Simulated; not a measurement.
# Rh2Sb2, a composed functional: a self-consistent calculation at fixed positions

Program: an electronic-structure code (development build), plane waves with its own PAW datasets. The cell is a known structure type with other elements put in, at an estimated volume. It was generated, and needn't be a real material.

## Input

Lengths are in Å, energies in eV and positions fractional. Keys for the starting density, mixing and convergence are left out.

```yaml
crystal:
  lattice:
    - [2.049156, 3.549239, 0.0]
    - [-2.049156, 3.549239, 0.0]
    - [0.0, 0.0, 5.62083]
  atoms:
    - { symbol: Rh, position: [0.0, 0.0, 0.0] }
    - { symbol: Rh, position: [0.0, 0.0, 0.5] }
    - { symbol: Sb, position: [0.33333, 0.33334, 0.25] }
    - { symbol: Sb, position: [0.66666, 0.66667, 0.75] }
kpoints:
  mp_grid: { grid: [3, 3, 2], shift: [0, 0, 0] }
magnetization:
  spin_polarized: false
scf:
  occupations: { method: fermi_dirac, width: 0.1149 }
hamiltonian:
  pseudopotentials: { kind: paw }
  xc:
    exchange: pbe
    correlation: pbe
    exx: { coeff: 0.451, omega: 0.285 }
basis:
  ecutwfc: 420
```

## Result

The hybrid ran on the mesh above. Its free energy and density were then corrected to a 5×5×3 mesh, by adding the change that a PBE run showed between the two meshes.

- Free energy: -25800.0042 eV per cell, -6450.0011 eV per atom (its zero depends on the PAW datasets)
- Valence electrons: 64
- k-points at the start of the run: 6
- Spin: not polarised

Electrons near each atom are the smooth valence density's integral over a sphere (radii in Å: Rh 1.40, Sb 1.40). The spheres may overlap, only waves up to 11 Å⁻¹ are summed, and the values aren't ionic charges.

| Atom | Electrons |
|---|---|
| Rh 1 | 16.39 |
| Rh 2 | 16.39 |
| Sb 3 | 13.06 |
| Sb 4 | 13.06 |

Long-wave Fourier components of the smooth valence density, as the integral over the cell of the density times exp(-iG·r), in electrons:

| h k l | d, Å | Re | Im |
|---|---|---|---|
| 0 1 0 | 3.549 | 14.3 | 0.00 |
| 1 0 0 | 3.549 | 14.3 | 0.00 |
| 1 1 0 | 3.549 | 14.3 | 0.00 |
| 0 1 1 | 3.001 | -15.2 | 0.00 |
| 0 1 -1 | 3.001 | 15.2 | 0.00 |
| 1 0 1 | 3.001 | -15.2 | 0.00 |
| 1 0 -1 | 3.001 | 15.2 | 0.00 |
| 1 1 1 | 3.001 | 15.2 | 0.00 |
| 1 1 -1 | 3.001 | -15.2 | 0.00 |
| 0 0 2 | 2.810 | 3.63 | 0.00 |
| 0 1 2 | 2.203 | 21.9 | 0.00 |
| 0 1 -2 | 2.203 | 21.9 | 0.00 |
| 1 0 2 | 2.203 | 21.9 | 0.00 |
| 1 0 -2 | 2.203 | 21.9 | 0.00 |

This state isn't known to be the ground state.
